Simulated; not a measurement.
# B2RhFe2Li2P2, a composed functional +U: a self-consistent calculation at fixed positions

Program: an electronic-structure code (development build), plane waves with its own PAW datasets. The cell is a stack of two films. It was generated, and needn't be a real material.

## Input

Lengths are in Å, energies in eV and positions fractional. Keys for the starting density, mixing and convergence are left out.

```yaml
crystal:
  lattice:
    - [3.302765, 0.119072, 0.136839]
    - [0.125472, 3.433979, 0.015069]
    - [0.407815, 0.042618, 9.990433]
  atoms:
    - { symbol: B, position: [0.704965, 0.467245, 0.111704] }
    - { symbol: B, position: [0.249468, 0.42516, 0.030666] }
    - { symbol: Rh, position: [0.191025, 0.908962, 0.185863], spin: 1.0 }
    - { symbol: Fe, position: [0.621498, 0.794548, 0.607703], spin: 4.0 }
    - { symbol: Fe, position: [0.067874, 0.327036, 0.610354], spin: 4.0 }
    - { symbol: Li, position: [0.097672, 0.813808, 0.443404] }
    - { symbol: Li, position: [0.518654, 0.307554, 0.784812] }
    - { symbol: P, position: [0.086297, 0.844564, 0.788058] }
    - { symbol: P, position: [0.597763, 0.327228, 0.441262] }
kpoints:
  mp_grid: { grid: [6, 5, 2], shift: [0.0, 0.5, 0.0] }
magnetization:
  spin_polarized: true
scf:
  occupations: { method: fermi_dirac }
hamiltonian:
  pseudopotentials: { kind: paw }
  xc: { exchange: r2scan, correlation: pbesol }
  hubbard:
    projectors: all-electron-ortho-atomic
    sites:
      - { species: Fe, l: d, u_eff: 6.38 }
      - { species: Rh, l: d, u_eff: 0.87 }
basis:
  ecutwfc: 500
```

## Result

- Free energy: -17641.4186 eV per cell, -1960.1576 eV per atom (its zero depends on the PAW datasets)
- Energy extrapolated to zero smearing: -17641.3664 eV per cell
- Valence electrons: 71
- k-points at the start of the run: 32
- Spin: collinear
- Total spin moment of the cell: about 5.8 μB

Electrons near each atom are the smooth valence density's integral over a sphere (radii in Å: B 1.15, Rh 1.40, Fe 1.40, Li 1.40, P 1.39). The spheres may overlap, only waves up to 11 Å⁻¹ are summed, and the values aren't ionic charges. The spin moments are the program's own, from other spheres that don't overlap.

| Atom | Electrons | Spin moment, μB |
|---|---|---|
| B 1 | 2.65 | -0.01 |
| B 2 | 2.62 | -0.01 |
| Rh 3 | 16.12 | 0.00 |
| Fe 4 | 16.37 | 2.68 |
| Fe 5 | 16.38 | 2.71 |
| Li 6 | 3.84 | 0.00 |
| Li 7 | 3.70 | 0.00 |
| P 8 | 4.72 | -0.04 |
| P 9 | 4.85 | -0.03 |

Long-wave Fourier components of the smooth valence density, as its integral over the cell times exp(-iG·r), in electrons:

| h k l | d, Å | Re | Im |
|---|---|---|---|
| 0 0 1 | 9.965 | -17.9 | 6.84 |
| 0 0 2 | 4.982 | -2.65 | -34.1 |
| 0 1 0 | 3.427 | 4.98 | 6.21 |
| 0 0 3 | 3.322 | -3.71 | 16.2 |
| 1 0 0 | 3.288 | 5.71 | -8.13 |
| 0 1 1 | 3.245 | 8.48 | -7.76 |
| 0 1 -1 | 3.237 | -1.61 | 9.30 |
| 1 0 1 | 3.201 | -10.5 | -9.41 |
| 1 0 -1 | 3.049 | 9.55 | -4.88 |
| 1 0 2 | 2.854 | -4.83 | 2.51 |
| 0 1 2 | 2.829 | -3.23 | -5.73 |
| 0 1 -2 | 2.818 | -11.8 | -0.72 |
| 1 0 -2 | 2.647 | 1.23 | 10.7 |
| 0 0 4 | 2.491 | -17.2 | 0.56 |

This state isn't known to be the ground state.
